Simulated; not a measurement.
# V2O6Sr2, r2SCAN: a self-consistent calculation at fixed positions

Program: an electronic-structure code (development build), plane waves with its own PAW datasets. The cell is a known structure type with other elements put in, at an estimated volume. It was generated, and needn't be a real material.

## Input

Lengths are in Å, energies in eV and positions fractional. Keys for the starting density, mixing and convergence are left out.

```yaml
crystal:
  lattice:
    - [3.98979303, 0.0, 0.0]
    - [0.0, 3.98979303, 0.0]
    - [0.0, 0.0, 7.97958605]
  atoms:
    - { symbol: V, position: [0.0, 0.0, 0.0], spin: 1.0 }
    - { symbol: V, position: [0.0, 0.0, 0.5], spin: 1.0 }
    - { symbol: O, position: [0.5, 0.0, 0.0] }
    - { symbol: O, position: [0.5, 0.0, 0.5] }
    - { symbol: O, position: [0.0, 0.5, 0.0] }
    - { symbol: O, position: [0.0, 0.5, 0.5] }
    - { symbol: O, position: [0.0, 0.0, 0.25] }
    - { symbol: O, position: [0.0, 0.0, 0.75] }
    - { symbol: Sr, position: [0.5, 0.5, 0.25] }
    - { symbol: Sr, position: [0.5, 0.5, 0.75] }
kpoints:
  mp_grid: { grid: [5, 5, 3], shift: [0.5, 0.5, 0.0] }
magnetization:
  spin_polarized: true
scf:
  occupations: { method: fermi_dirac }
  lower_state_search: "off"
hamiltonian:
  pseudopotentials: { kind: paw }
  xc: r2scan
basis:
  ecutwfc: 500
```

## Result

- Free energy: -16369.8586 eV per cell, -1636.9859 eV per atom (its zero depends on the PAW datasets)
- Energy extrapolated to zero smearing: -16369.7832 eV per cell
- Valence electrons: 82
- k-points at the start of the run: 12
- Spin: collinear
- Total spin moment of the cell: about 2.0 μB

Electrons near each atom are the smooth valence density's integral over a sphere (radii in Å: V 1.40, O 0.95, Sr 1.40). The spheres may overlap, only waves up to 11 Å⁻¹ are summed, and the values aren't ionic charges. The spin moments are the program's own, from other spheres that don't overlap.

| Atom | Electrons | Spin moment, μB |
|---|---|---|
| V 1 | 12.77 | 0.90 |
| V 2 | 12.77 | 0.90 |
| O 3 | 5.70 | -0.04 |
| O 4 | 5.70 | -0.04 |
| O 5 | 5.70 | -0.04 |
| O 6 | 5.70 | -0.04 |
| O 7 | 5.69 | -0.05 |
| O 8 | 5.69 | -0.05 |
| Sr 9 | 7.99 | 0.00 |
| Sr 10 | 7.99 | 0.00 |

Long-wave Fourier components of the smooth valence density, as its integral over the cell times exp(-iG·r), in electrons:

| h k l | d, Å | Re | Im |
|---|---|---|---|
| 0 1 0 | 3.990 | 17.4 | 0.00 |
| 1 0 0 | 3.990 | 17.4 | 0.00 |
| 0 0 2 | 3.990 | 17.4 | 0.00 |
| 1 1 0 | 2.821 | 15.4 | 0.00 |
| 1 -1 0 | 2.821 | 15.4 | 0.00 |
| 0 1 2 | 2.821 | 15.4 | 0.00 |
| 0 1 -2 | 2.821 | 15.4 | 0.00 |
| 1 0 2 | 2.821 | 15.4 | 0.00 |
| 1 0 -2 | 2.821 | 15.4 | 0.00 |
| 1 1 2 | 2.304 | -14.9 | 0.00 |
| 1 1 -2 | 2.304 | -14.9 | 0.00 |
| 1 -1 2 | 2.304 | -14.9 | 0.00 |
| 1 -1 -2 | 2.304 | -14.9 | 0.00 |
| 0 2 0 | 1.995 | 33.8 | 0.00 |

This state isn't known to be the ground state.
